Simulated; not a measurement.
# SmO6C3H3, PBE: a self-consistent calculation at fixed positions

Program: an electronic-structure code (development build), plane waves with its own PAW datasets. The cell is strained, with displaced atoms. It was generated, and needn't be a real material.

## Input

Lengths are in Å, energies in eV and positions fractional. Keys for the starting density, mixing and convergence are left out.

```yaml
crystal:
  lattice:
    - [5.39192, 3.11325, 1.367474]
    - [-5.391867, 3.111766, 1.370634]
    - [-0.001259, -6.226781, 1.373037]
  atoms:
    - { symbol: Sm, position: [0.85297, 0.863845, 0.856327] }
    - { symbol: O, position: [0.98028, 0.57988, 0.971945] }
    - { symbol: O, position: [0.957591, 0.975345, 0.56622] }
    - { symbol: O, position: [0.544017, 0.947415, 0.955172] }
    - { symbol: O, position: [0.260137, 0.516967, 0.260426] }
    - { symbol: O, position: [0.27653, 0.274944, 0.537753] }
    - { symbol: O, position: [0.522776, 0.267432, 0.255003] }
    - { symbol: C, position: [0.238535, 0.690768, 0.238383] }
    - { symbol: C, position: [0.241573, 0.237694, 0.68662] }
    - { symbol: C, position: [0.688858, 0.23114, 0.233236] }
    - { symbol: H, position: [0.475368, 0.987452, 0.482749] }
    - { symbol: H, position: [0.483065, 0.481435, 0.988911] }
    - { symbol: H, position: [0.979707, 0.45537, 0.45604] }
kpoints:
  mp_grid: { grid: [5, 5, 5], shift: [0.0, 0.0, 0.0] }
magnetization:
  spin_polarized: false
scf:
  occupations: { method: fermi_dirac }
  lower_state_search: "off"
hamiltonian:
  pseudopotentials: { kind: paw }
  xc: pbe
basis:
  ecutwfc: 420
```

## Result

- Free energy: -12447.3422 eV per cell, -957.4879 eV per atom (its zero depends on the PAW datasets)
- Energy extrapolated to zero smearing: -12446.9671 eV per cell
- Valence electrons: 67
- k-points at the start of the run: 63
- Spin: not polarised

Electrons near each atom are the smooth valence density's integral over a sphere (radii in Å: Sm 1.40, O 0.95, C 1.06, H 0.66). The spheres may overlap, only waves up to 11 Å⁻¹ are summed, and the values aren't ionic charges.

| Atom | Electrons |
|---|---|
| Sm 1 | 13.44 |
| O 2 | 5.90 |
| O 3 | 5.85 |
| O 4 | 5.90 |
| O 5 | 6.01 |
| O 6 | 6.13 |
| O 7 | 6.01 |
| C 8 | 5.57 |
| C 9 | 5.77 |
| C 10 | 5.61 |
| H 11 | 0.85 |
| H 12 | 0.83 |
| H 13 | 0.88 |

Long-wave Fourier components of the smooth valence density, as its integral over the cell times exp(-iG·r), in electrons:

| h k l | d, Å | Re | Im |
|---|---|---|---|
| 1 0 -1 | 5.393 | 9.86 | -0.28 |
| 1 -1 0 | 5.392 | 10.3 | 1.41 |
| 0 1 -1 | 5.391 | 10.2 | -0.21 |
| 0 0 1 | 3.764 | 4.97 | 0.64 |
| 0 1 0 | 3.763 | 4.63 | 0.29 |
| 1 0 0 | 3.761 | 3.71 | -0.46 |
| 2 -1 -1 | 3.113 | -4.38 | 2.77 |
| 1 1 -2 | 3.113 | -5.78 | -2.67 |
| 1 -2 1 | 3.113 | -5.55 | -1.30 |
| 1 -1 -1 | 3.087 | -8.52 | -15.3 |
| 1 -1 1 | 3.085 | -10.1 | 14.5 |
| 1 1 -1 | 3.084 | -8.99 | 14.3 |
| 2 0 -2 | 2.696 | 17.2 | 0.32 |
| 2 -2 0 | 2.696 | 17.2 | 1.56 |

This state isn't known to be the ground state.
